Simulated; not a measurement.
# PbOYb3, PBE +U with spin-orbit coupling: a self-consistent calculation at fixed positions

Program: an electronic-structure code (development build), plane waves with its own PAW datasets. The cell matches entry 1535983 of the Crystallography Open Database, at 1.035 times its volume per atom.

## Input

Lengths are in Å, energies in eV and positions fractional. Keys for the starting density, mixing and convergence are left out.

```yaml
crystal:
  lattice:
    - [4.914876, 0.0, 0.0]
    - [0.0, 4.914876, 0.0]
    - [0.0, 0.0, 4.914876]
  atoms:
    - { symbol: Pb, position: [0.0, 0.0, 0.0] }
    - { symbol: O, position: [0.5, 0.5, 0.5] }
    - { symbol: Yb, position: [0.0, 0.5, 0.5], spin: 1, spin_axis: [0.0, 0.0, 1.0] }
    - { symbol: Yb, position: [0.5, 0.0, 0.5], spin: 1, spin_axis: [0.0, 0.0, 1.0] }
    - { symbol: Yb, position: [0.5, 0.5, 0.0], spin: 1, spin_axis: [0.0, 0.0, 1.0] }
kpoints:
  mp_grid: { grid: [4, 4, 4], shift: [0.5, 0.5, 0.5] }
magnetization:
  noncollinear: true
  spin_orbit: true
scf:
  occupations: { method: fermi_dirac }
hamiltonian:
  pseudopotentials: { kind: paw_fr }
  xc: pbe
  hubbard:
    sites: [{ species: Yb, l: f, u_eff: 6.59 }]
    projectors: all-electron-ortho-atomic
basis:
  ecutwfc: 420
```

## Result

- Free energy: -53949.0188 eV per cell, -10789.8038 eV per atom (its zero depends on the PAW datasets)
- Energy extrapolated to zero smearing: -53949.0185 eV per cell
- Valence electrons: 92
- k-points at the start of the run: 6
- Spin: spinor wavefunctions, with every site's spin moment under 0.01 μB

Electrons near each atom are the smooth valence density's integral over a sphere (radii in Å: Pb 1.40, O 0.95, Yb 1.40). The spheres may overlap, only waves up to 11 Å⁻¹ are summed, and the values aren't ionic charges.

| Atom | Electrons |
|---|---|
| Pb 1 | 12.17 |
| O 2 | 5.65 |
| Yb 3 | 22.14 |
| Yb 4 | 22.14 |
| Yb 5 | 22.14 |

Eigenvalues of the Hubbard occupation matrices (spin and orbital together):

- Yb 3 4f: 0.99 0.99 0.99 0.99 1.00 1.00 1.00 1.00 1.00 1.00 1.00 1.00 1.00 1.00
- Yb 4 4f: 0.99 0.99 0.99 0.99 1.00 1.00 1.00 1.00 1.00 1.00 1.00 1.00 1.00 1.00
- Yb 5 4f: 0.99 0.99 0.99 0.99 1.00 1.00 1.00 1.00 1.00 1.00 1.00 1.00 1.00 1.00

Long-wave Fourier components of the smooth valence density, as its integral over the cell times exp(-iG·r), in electrons:

| h k l | d, Å | Re | Im |
|---|---|---|---|
| 0 0 1 | 4.915 | -14.8 | 0.00 |
| 0 1 0 | 4.915 | -14.8 | 0.00 |
| 1 0 0 | 4.915 | -14.8 | 0.00 |
| 0 1 1 | 3.475 | -4.30 | 0.00 |
| 0 1 -1 | 3.475 | -4.30 | 0.00 |
| 1 0 1 | 3.475 | -4.30 | 0.00 |
| 1 0 -1 | 3.475 | -4.30 | 0.00 |
| 1 1 0 | 3.475 | -4.30 | 0.00 |
| 1 -1 0 | 3.475 | -4.30 | 0.00 |
| 1 1 1 | 2.838 | 50.6 | 0.00 |
| 1 1 -1 | 2.838 | 50.6 | 0.00 |
| 1 -1 1 | 2.838 | 50.6 | 0.00 |
| 1 -1 -1 | 2.838 | 50.6 | 0.00 |
| 0 0 2 | 2.457 | 53.2 | 0.00 |

This state isn't known to be the ground state.
